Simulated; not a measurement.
# Sb2V6, PBE with spin-orbit coupling: a self-consistent calculation at fixed positions

Program: an electronic-structure code (development build), plane waves with its own PAW datasets. The cell matches entry 1527515 of the Crystallography Open Database, at 1.007 times its volume per atom.

## Input

Lengths are in Å, energies in eV and positions fractional. Keys for the starting density, mixing and convergence are left out.

```yaml
crystal:
  lattice:
    - [4.911882, 0.0, 0.0]
    - [0.0, 4.911882, 0.0]
    - [0.0, 0.0, 4.911882]
  atoms:
    - { symbol: Sb, position: [0.0, 0.0, 0.0] }
    - { symbol: Sb, position: [0.5, 0.5, 0.5] }
    - { symbol: V, position: [0.25, 0.0, 0.5] }
    - { symbol: V, position: [0.5, 0.75, 0.0] }
    - { symbol: V, position: [0.75, 0.0, 0.5] }
    - { symbol: V, position: [0.5, 0.25, 0.0] }
    - { symbol: V, position: [0.0, 0.5, 0.75] }
    - { symbol: V, position: [0.0, 0.5, 0.25] }
kpoints:
  mp_grid: { grid: [4, 4, 4], shift: [0.0, 0.0, 0.0] }
magnetization:
  noncollinear: true
  spin_orbit: true
scf:
  occupations: { method: gaussian, width: 0.05 }
hamiltonian:
  pseudopotentials: { kind: paw_fr }
  xc: pbe
basis:
  ecutwfc: 420
```

## Result

- Free energy: -30450.4989 eV per cell, -3806.3124 eV per atom (its zero depends on the PAW datasets)
- Energy extrapolated to zero smearing: -30450.4979 eV per cell
- Valence electrons: 108
- k-points at the start of the run: 10
- Spin: spinor wavefunctions, with every site's spin moment under 0.01 μB

Electrons near each atom are the smooth valence density's integral over a sphere (radii in Å: Sb 1.40, V 1.40). The spheres may overlap, only waves up to 11 Å⁻¹ are summed, and the values aren't ionic charges.

| Atom | Electrons |
|---|---|
| Sb 1 | 13.56 |
| Sb 2 | 13.56 |
| V 3 | 12.45 |
| V 4 | 12.45 |
| V 5 | 12.45 |
| V 6 | 12.45 |
| V 7 | 12.45 |
| V 8 | 12.45 |

Long-wave Fourier components of the smooth valence density, as its integral over the cell times exp(-iG·r), in electrons:

| h k l | d, Å | Re | Im |
|---|---|---|---|
| 0 1 1 | 3.473 | 1.31 | 0.00 |
| 0 1 -1 | 3.473 | 1.31 | 0.00 |
| 1 0 1 | 3.473 | 1.31 | 0.00 |
| 1 0 -1 | 3.473 | 1.31 | 0.00 |
| 1 1 0 | 3.473 | 1.31 | 0.00 |
| 1 -1 0 | 3.473 | 1.31 | 0.00 |
| 0 0 2 | 2.456 | 29.0 | 0.00 |
| 0 2 0 | 2.456 | 29.0 | 0.00 |
| 2 0 0 | 2.456 | 29.0 | 0.00 |
| 0 1 2 | 2.197 | 25.1 | 0.00 |
| 0 1 -2 | 2.197 | 25.1 | 0.00 |
| 0 2 1 | 2.197 | -25.1 | 0.00 |
| 0 2 -1 | 2.197 | -25.1 | 0.00 |
| 1 0 2 | 2.197 | -25.1 | 0.00 |

This state isn't known to be the ground state.
